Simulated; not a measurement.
# Ag5S4PCl2, r2SCAN: a self-consistent calculation at fixed positions

Program: an electronic-structure code (development build), plane waves with its own PAW datasets. The cell matches entry 7128629 of the Crystallography Open Database, at 1.010 times its volume per atom.

## Input

Lengths are in Å, energies in eV and positions fractional. Keys for the starting density, mixing and convergence are left out.

```yaml
crystal:
  lattice:
    - [-7.464929, 0.0, 0.0]
    - [0.0, 0.0, 6.321109]
    - [0.0, 5.603714, 3.160555]
  atoms:
    - { symbol: Ag, position: [0.5, 0.4009, 0.0] }
    - { symbol: Ag, position: [0.7793, 0.686, 0.3776] }
    - { symbol: Ag, position: [0.2207, 0.0636, 0.6224] }
    - { symbol: Ag, position: [0.2207, 0.686, 0.3776] }
    - { symbol: Ag, position: [0.7793, 0.0636, 0.6224] }
    - { symbol: S, position: [0.0, 0.4087, 0.7022] }
    - { symbol: S, position: [0.0, 0.1109, 0.2978] }
    - { symbol: P, position: [0.0, 0.4568, 0.0] }
    - { symbol: S, position: [0.2265, 0.6448, 0.0] }
    - { symbol: S, position: [0.7735, 0.6448, 0.0] }
    - { symbol: Cl, position: [0.5, 0.9399, 0.3446] }
    - { symbol: Cl, position: [0.5, 0.2845, 0.6554] }
kpoints:
  mp_grid: { grid: [3, 3, 3], shift: [0.5, 0.0, 0.0] }
magnetization:
  spin_polarized: false
scf:
  occupations: { method: fermi_dirac }
  lower_state_search: "off"
hamiltonian:
  pseudopotentials: { kind: paw }
  xc: r2scan
basis:
  ecutwfc: 500
```

## Result

- Free energy: -44573.9754 eV per cell, -3714.4979 eV per atom (its zero depends on the PAW datasets)
- Energy extrapolated to zero smearing: -44573.9754 eV per cell
- Valence electrons: 138
- k-points at the start of the run: 8
- Spin: not polarised

Electrons near each atom are the smooth valence density's integral over a sphere (radii in Å: Ag 1.40, S 1.32, P 1.39, Cl 1.28). The spheres may overlap, only waves up to 11 Å⁻¹ are summed, and the values aren't ionic charges.

| Atom | Electrons |
|---|---|
| Ag 1 | 17.95 |
| Ag 2 | 17.95 |
| Ag 3 | 17.95 |
| Ag 4 | 17.95 |
| Ag 5 | 17.95 |
| S 6 | 5.46 |
| S 7 | 5.46 |
| P 8 | 5.41 |
| S 9 | 5.49 |
| S 10 | 5.49 |
| Cl 11 | 6.24 |
| Cl 12 | 6.24 |

Long-wave Fourier components of the smooth valence density, as its integral over the cell times exp(-iG·r), in electrons:

| h k l | d, Å | Re | Im |
|---|---|---|---|
| 1 0 0 | 7.465 | -1.16 | 0.00 |
| 0 0 1 | 5.604 | -27.5 | 0.00 |
| 0 1 1 | 5.506 | -1.26 | 5.33 |
| 0 1 0 | 5.506 | -1.26 | 5.33 |
| 1 0 1 | 4.481 | -16.2 | 0.00 |
| 1 0 -1 | 4.481 | -16.2 | 0.00 |
| 1 1 0 | 4.431 | 8.13 | 10.5 |
| 1 1 1 | 4.431 | 8.13 | 10.5 |
| 1 -1 0 | 4.431 | 8.13 | -10.5 |
| 1 -1 -1 | 4.431 | 8.13 | -10.5 |
| 2 0 0 | 3.732 | -27.7 | 0.00 |
| 0 1 2 | 3.216 | -55.8 | -27.6 |
| 0 1 -1 | 3.216 | -55.8 | -27.6 |
| 0 2 1 | 3.161 | -0.12 | 53.6 |

This state isn't known to be the ground state.
